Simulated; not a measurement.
# Na2PtS2, r2SCAN: a self-consistent calculation at fixed positions

Program: an electronic-structure code (development build), plane waves with its own PAW datasets. The cell is a known structure type with other elements put in, at an estimated volume, with no exact symmetry. It was generated, and needn't be a real material.

## Input

Lengths are in Å, energies in eV and positions fractional. Keys for the starting density, mixing and convergence are left out.

```yaml
crystal:
  lattice:
    - [-0.05412374, 0.02861969, 3.23674755]
    - [4.08776747, -3.24526865, 1.51951967]
    - [3.9641255, 3.01000476, -1.66078568]
  atoms:
    - { symbol: Na, position: [0.490337, 0.697109, 0.658531] }
    - { symbol: Na, position: [0.485735, 0.350484, 0.311539] }
    - { symbol: Pt, position: [0.007792, 0.008417, 0.010912] }
    - { symbol: S, position: [0.730037, 0.774346, 0.239276] }
    - { symbol: S, position: [0.303983, 0.197149, 0.799077] }
kpoints:
  mp_grid: { grid: [6, 4, 4], shift: [0.0, 0.5, 0.5] }
magnetization:
  spin_polarized: false
scf:
  occupations: { method: gaussian, width: 0.0189 }
  lower_state_search: "off"
hamiltonian:
  pseudopotentials: { kind: paw }
  xc: r2scan
basis:
  ecutwfc: 500
```

## Result

- Free energy: -17327.8496 eV per cell, -3465.5699 eV per atom (its zero depends on the PAW datasets)
- Energy extrapolated to zero smearing: -17327.8496 eV per cell
- Valence electrons: 48
- k-points at the start of the run: 48
- Spin: not polarised

Electrons near each atom are the smooth valence density's integral over a sphere (radii in Å: Na 1.40, Pt 1.40, S 1.32). The spheres may overlap, only waves up to 11 Å⁻¹ are summed, and the values aren't ionic charges.

| Atom | Electrons |
|---|---|
| Na 1 | 8.42 |
| Na 2 | 8.39 |
| Pt 3 | 18.19 |
| S 4 | 5.99 |
| S 5 | 6.34 |

Long-wave Fourier components of the smooth valence density, as the integral over the cell of the density times exp(-iG·r), in electrons:

| h k l | d, Å | Re | Im |
|---|---|---|---|
| 0 1 0 | 5.089 | 9.87 | 0.50 |
| 0 0 1 | 4.815 | 9.03 | -1.88 |
| 0 1 1 | 4.019 | 12.5 | -1.40 |
| 0 1 -1 | 3.138 | 19.2 | -4.24 |
| 1 0 -1 | 3.037 | 11.8 | 0.03 |
| 1 1 0 | 2.967 | 11.3 | -1.47 |
| 1 0 0 | 2.895 | -3.52 | -1.40 |
| 1 1 -1 | 2.857 | -3.21 | 1.75 |
| 0 2 0 | 2.545 | -0.96 | 0.50 |
| 0 2 1 | 2.517 | 21.7 | -3.96 |
| 0 1 2 | 2.415 | 20.6 | -1.17 |
| 1 -1 -1 | 2.414 | 14.4 | 1.57 |
| 0 0 2 | 2.408 | -1.21 | -1.71 |
| 1 0 -2 | 2.332 | 14.4 | -0.07 |

This state isn't known to be the ground state.
